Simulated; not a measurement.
# Pb2Bi2Br2O4, a composed functional: a self-consistent calculation at fixed positions

Program: an electronic-structure code (development build), plane waves with its own PAW datasets. The cell is a known structure type with other elements put in, at an estimated volume. It was generated, and needn't be a real material.

## Input

Lengths are in Å, energies in eV and positions fractional. Keys for the starting density, mixing and convergence are left out.

```yaml
crystal:
  lattice:
    - [-5.764862, 0.0, 0.0]
    - [0.0, -5.711588, 0.0]
    - [2.882431, 0.0, 6.364707]
  atoms:
    - { symbol: Pb, position: [0.385, 0.75, 0.77] }
    - { symbol: Pb, position: [0.615, 0.25, 0.23] }
    - { symbol: Bi, position: [0.09, 0.75, 0.18] }
    - { symbol: Bi, position: [0.91, 0.25, 0.82] }
    - { symbol: Br, position: [0.75, 0.75, 0.5] }
    - { symbol: Br, position: [0.25, 0.25, 0.5] }
    - { symbol: O, position: [0.75, 0.0, 0.0] }
    - { symbol: O, position: [0.25, 0.5, 0.0] }
    - { symbol: O, position: [0.25, 0.0, 0.0] }
    - { symbol: O, position: [0.75, 0.5, 0.0] }
kpoints:
  mp_grid: { grid: [2, 2, 2], shift: [0, 0, 0] }
magnetization:
  spin_polarized: false
scf:
  occupations: { method: fermi_dirac }
hamiltonian:
  pseudopotentials: { kind: paw }
  xc:
    exchange: pbe
    correlation: pbe
    exx: { coeff: 0.462, omega: 0.299 }
basis:
  ecutwfc: 420
```

## Result

The hybrid ran on the mesh above. Its free energy and density were then corrected to a 4×3×3 mesh, by adding the change that a PBE run showed between the two meshes.

- Free energy: -56474.6165 eV per cell, -5647.4616 eV per atom (its zero depends on the PAW datasets)
- Valence electrons: 96
- k-points at the start of the run: 6
- Spin: not polarised

Electrons near each atom are the smooth valence density's integral over a sphere (radii in Å: Pb 1.40, Bi 1.40, Br 1.40, O 0.95). The spheres may overlap, only waves up to 11 Å⁻¹ are summed, and the values aren't ionic charges.

| Atom | Electrons |
|---|---|
| Pb 1 | 11.76 |
| Pb 2 | 11.76 |
| Bi 3 | 12.52 |
| Bi 4 | 12.52 |
| Br 5 | 6.12 |
| Br 6 | 6.12 |
| O 7 | 5.64 |
| O 8 | 5.64 |
| O 9 | 5.64 |
| O 10 | 5.64 |

Long-wave Fourier components of the smooth valence density, as the integral over the cell of the density times exp(-iG·r), in electrons:

| h k l | d, Å | Re | Im |
|---|---|---|---|
| 0 0 1 | 6.365 | 24.9 | 0.00 |
| 1 0 0 | 5.251 | 3.14 | 0.00 |
| 1 0 -1 | 5.251 | 3.14 | 0.00 |
| 0 1 1 | 4.251 | -0.74 | 0.00 |
| 0 1 -1 | 4.251 | 0.74 | 0.00 |
| 1 1 0 | 3.866 | 14.3 | 0.00 |
| 1 1 -1 | 3.866 | -14.3 | 0.00 |
| 1 -1 0 | 3.866 | -14.3 | 0.00 |
| 1 -1 -1 | 3.866 | 14.3 | 0.00 |
| 1 0 1 | 3.417 | 7.22 | 0.00 |
| 1 0 -2 | 3.417 | 7.22 | 0.00 |
| 0 0 2 | 3.182 | -0.65 | 0.00 |
| 1 1 1 | 2.933 | 32.6 | 0.00 |
| 1 1 -2 | 2.933 | -32.6 | 0.00 |

This state isn't known to be the ground state.
